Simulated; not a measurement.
# P2Ag6O8, r2SCAN: a self-consistent calculation at fixed positions

Program: an electronic-structure code (development build), plane waves with its own PAW datasets. The cell matches entry 1010324 of the Crystallography Open Database, at 0.984 times its volume per atom.

## Input

Lengths are in Å, energies in eV and positions fractional. Keys for the starting density, mixing and convergence are left out.

```yaml
crystal:
  lattice:
    - [5.96240526, 0.0, 0.0]
    - [0.0, 5.96240526, 0.0]
    - [0.0, 0.0, 5.96240526]
  atoms:
    - { symbol: P, position: [0.0, 0.0, 0.0] }
    - { symbol: P, position: [0.5, 0.5, 0.5] }
    - { symbol: Ag, position: [0.5, 0.25, 0.0] }
    - { symbol: Ag, position: [0.75, 0.0, 0.5] }
    - { symbol: Ag, position: [0.5, 0.75, 0.0] }
    - { symbol: Ag, position: [0.25, 0.0, 0.5] }
    - { symbol: Ag, position: [0.0, 0.5, 0.25] }
    - { symbol: Ag, position: [0.0, 0.5, 0.75] }
    - { symbol: O, position: [0.345, 0.345, 0.345] }
    - { symbol: O, position: [0.845, 0.155, 0.155] }
    - { symbol: O, position: [0.655, 0.655, 0.345] }
    - { symbol: O, position: [0.155, 0.845, 0.155] }
    - { symbol: O, position: [0.345, 0.655, 0.655] }
    - { symbol: O, position: [0.845, 0.845, 0.845] }
    - { symbol: O, position: [0.655, 0.345, 0.655] }
    - { symbol: O, position: [0.155, 0.155, 0.845] }
kpoints:
  mp_grid: { grid: [3, 3, 3], shift: [0.0, 0.0, 0.0] }
magnetization:
  spin_polarized: false
scf:
  occupations: { method: fermi_dirac }
  lower_state_search: "off"
hamiltonian:
  pseudopotentials: { kind: paw }
  xc: r2scan
basis:
  ecutwfc: 500
```

## Result

- Free energy: -51688.8557 eV per cell, -3230.5535 eV per atom (its zero depends on the PAW datasets)
- Energy extrapolated to zero smearing: -51688.8487 eV per cell
- Valence electrons: 172
- k-points at the start of the run: 4
- Spin: not polarised

Electrons near each atom are the smooth valence density's integral over a sphere (radii in Å: P 1.39, Ag 1.40, O 0.95). The spheres may overlap, only waves up to 11 Å⁻¹ are summed, and the values aren't ionic charges.

| Atom | Electrons |
|---|---|
| P 1 | 8.56 |
| P 2 | 8.56 |
| Ag 3 | 17.97 |
| Ag 4 | 17.97 |
| Ag 5 | 17.97 |
| Ag 6 | 17.97 |
| Ag 7 | 17.97 |
| Ag 8 | 17.97 |
| O 9 | 5.83 |
| O 10 | 5.83 |
| O 11 | 5.83 |
| O 12 | 5.83 |
| O 13 | 5.83 |
| O 14 | 5.83 |
| O 15 | 5.83 |
| O 16 | 5.83 |

Long-wave Fourier components of the smooth valence density, as its integral over the cell times exp(-iG·r), in electrons:

| h k l | d, Å | Re | Im |
|---|---|---|---|
| 0 1 1 | 4.216 | -12.0 | 0.00 |
| 0 1 -1 | 4.216 | -12.0 | 0.00 |
| 1 0 1 | 4.216 | -12.0 | 0.00 |
| 1 0 -1 | 4.216 | -12.0 | 0.00 |
| 1 1 0 | 4.216 | -12.0 | 0.00 |
| 1 -1 0 | 4.216 | -12.0 | 0.00 |
| 0 0 2 | 2.981 | 15.2 | 0.00 |
| 0 2 0 | 2.981 | 15.2 | 0.00 |
| 2 0 0 | 2.981 | 15.2 | 0.00 |
| 0 1 2 | 2.667 | 46.4 | 0.00 |
| 0 1 -2 | 2.667 | 46.4 | 0.00 |
| 0 2 1 | 2.667 | -46.4 | 0.00 |
| 0 2 -1 | 2.667 | -46.4 | 0.00 |
| 1 0 2 | 2.667 | -46.4 | 0.00 |

This state isn't known to be the ground state.
